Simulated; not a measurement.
# Sb2Ho6Fe, PBE: a self-consistent calculation at fixed positions

Program: an electronic-structure code (development build), plane waves with its own PAW datasets. The cell is strained, with displaced atoms. It was generated, and needn't be a real material.

## Input

Lengths are in Å, energies in eV and positions fractional. Keys for the starting density, mixing and convergence are left out.

```yaml
crystal:
  lattice:
    - [7.881984, -0.176395, 0.099966]
    - [-4.093755, 7.554694, -0.129758]
    - [0.051188, -0.047169, 4.074921]
  atoms:
    - { symbol: Sb, position: [0.321786, 0.662209, 0.003338] }
    - { symbol: Sb, position: [0.66388, 0.333109, 0.001948] }
    - { symbol: Ho, position: [0.604144, 0.003687, 0.492341] }
    - { symbol: Ho, position: [0.399911, 0.400589, 0.497606] }
    - { symbol: Ho, position: [0.993444, 0.587577, 0.498718] }
    - { symbol: Fe, position: [0.002287, 0.008072, 0.492273] }
    - { symbol: Ho, position: [0.223375, 0.990607, 0.998346] }
    - { symbol: Ho, position: [0.766144, 0.763498, 0.009108] }
    - { symbol: Ho, position: [0.009405, 0.244037, 0.005975] }
kpoints:
  mp_grid: { grid: [3, 3, 5], shift: [0.5, 0.5, 0.0] }
magnetization:
  spin_polarized: false
scf:
  occupations: { method: fermi_dirac }
  lower_state_search: "off"
hamiltonian:
  pseudopotentials: { kind: paw }
  xc: pbe
basis:
  ecutwfc: 420
```

## Result

- Free energy: -85356.0036 eV per cell, -9484.0004 eV per atom (its zero depends on the PAW datasets)
- Energy extrapolated to zero smearing: -85354.0222 eV per cell
- Valence electrons: 172
- k-points at the start of the run: 23
- Spin: not polarised

Electrons near each atom are the smooth valence density's integral over a sphere (radii in Å: Sb 1.40, Ho 1.40, Fe 1.40). The spheres may overlap, only waves up to 11 Å⁻¹ are summed, and the values aren't ionic charges.

| Atom | Electrons |
|---|---|
| Sb 1 | 13.27 |
| Sb 2 | 13.27 |
| Ho 3 | 18.92 |
| Ho 4 | 18.95 |
| Ho 5 | 18.97 |
| Fe 6 | 15.62 |
| Ho 7 | 19.07 |
| Ho 8 | 19.02 |
| Ho 9 | 19.03 |

Long-wave Fourier components of the smooth valence density, as its integral over the cell times exp(-iG·r), in electrons:

| h k l | d, Å | Re | Im |
|---|---|---|---|
| 0 1 0 | 7.460 | 10.0 | -1.54 |
| 1 -1 0 | 7.090 | 12.1 | 0.53 |
| 1 0 0 | 6.846 | 14.9 | -0.58 |
| 1 -2 0 | 4.288 | 1.83 | 4.84 |
| 1 1 0 | 4.127 | 1.25 | 4.96 |
| 0 0 1 | 4.073 | 8.83 | -3.54 |
| 2 -1 0 | 3.938 | 2.71 | -4.98 |
| 0 2 0 | 3.730 | 14.8 | 1.86 |
| 0 1 -1 | 3.608 | 3.75 | 3.44 |
| 1 -1 1 | 3.582 | 5.93 | -2.44 |
| 2 -2 0 | 3.545 | 13.7 | -0.81 |
| 0 1 1 | 3.543 | 4.21 | 1.77 |
| 1 0 1 | 3.518 | 7.06 | -2.38 |
| 1 -1 -1 | 3.484 | 3.57 | -0.65 |

This state isn't known to be the ground state.
